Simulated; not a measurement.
# AgGa2P4, PBE: a self-consistent calculation at fixed positions

Program: an electronic-structure code (development build), plane waves with its own PAW datasets. The cell is disordered. It was generated, and needn't be a real material.

## Input

Lengths are in Å, energies in eV and positions fractional. Keys for the starting density, mixing and convergence are left out.

```yaml
crystal:
  lattice:
    - [5.516554, 0.080478, 0.378034]
    - [-0.396802, 5.322331, 0.368448]
    - [1.010445, -0.696285, 5.283294]
  atoms:
    - { symbol: Ag, position: [0.148677, 0.858698, 0.975512] }
    - { symbol: Ga, position: [0.658081, 0.028708, 0.354153] }
    - { symbol: Ga, position: [0.690504, 0.156486, 0.853268] }
    - { symbol: P, position: [0.748995, 0.547067, 0.469243] }
    - { symbol: P, position: [0.135652, 0.042991, 0.497356] }
    - { symbol: P, position: [0.220552, 0.382533, 0.158303] }
    - { symbol: P, position: [0.638313, 0.658594, 0.976686] }
kpoints:
  mp_grid: { grid: [4, 4, 4], shift: [0.0, 0.5, 0.0] }
magnetization:
  spin_polarized: false
scf:
  occupations: { method: fermi_dirac }
  lower_state_search: "off"
hamiltonian:
  pseudopotentials: { kind: paw }
  xc: pbe
basis:
  ecutwfc: 420
```

## Result

- Free energy: -18175.4476 eV per cell, -2596.4925 eV per atom (its zero depends on the PAW datasets)
- Energy extrapolated to zero smearing: -18175.3774 eV per cell
- Valence electrons: 65
- k-points at the start of the run: 32
- Spin: not polarised

Electrons near each atom are the smooth valence density's integral over a sphere (radii in Å: Ag 1.40, Ga 1.40, P 1.39). The spheres may overlap, only waves up to 11 Å⁻¹ are summed, and the values aren't ionic charges.

| Atom | Electrons |
|---|---|
| Ag 1 | 17.87 |
| Ga 2 | 11.76 |
| Ga 3 | 11.75 |
| P 4 | 4.00 |
| P 5 | 4.08 |
| P 6 | 4.03 |
| P 7 | 4.14 |

Long-wave Fourier components of the smooth valence density, as its integral over the cell times exp(-iG·r), in electrons:

| h k l | d, Å | Re | Im |
|---|---|---|---|
| 1 0 0 | 5.350 | 0.21 | 6.79 |
| 0 1 0 | 5.331 | 23.2 | 2.04 |
| 0 0 1 | 5.240 | 14.5 | -0.64 |
| 1 0 1 | 4.316 | 5.47 | -9.49 |
| 0 1 -1 | 3.861 | 2.01 | 8.56 |
| 1 -1 0 | 3.849 | -13.6 | -6.00 |
| 1 1 0 | 3.708 | 13.8 | 11.2 |
| 0 1 1 | 3.625 | 5.88 | 7.74 |
| 1 -1 1 | 3.497 | 2.37 | -15.3 |
| 1 0 -1 | 3.352 | 7.17 | -12.3 |
| 1 1 1 | 3.228 | 18.5 | 11.6 |
| 1 1 -1 | 2.859 | 14.3 | -8.91 |
| 1 -1 -1 | 2.817 | -10.2 | -8.28 |
| 2 0 0 | 2.675 | -15.8 | -27.5 |

This state isn't known to be the ground state.
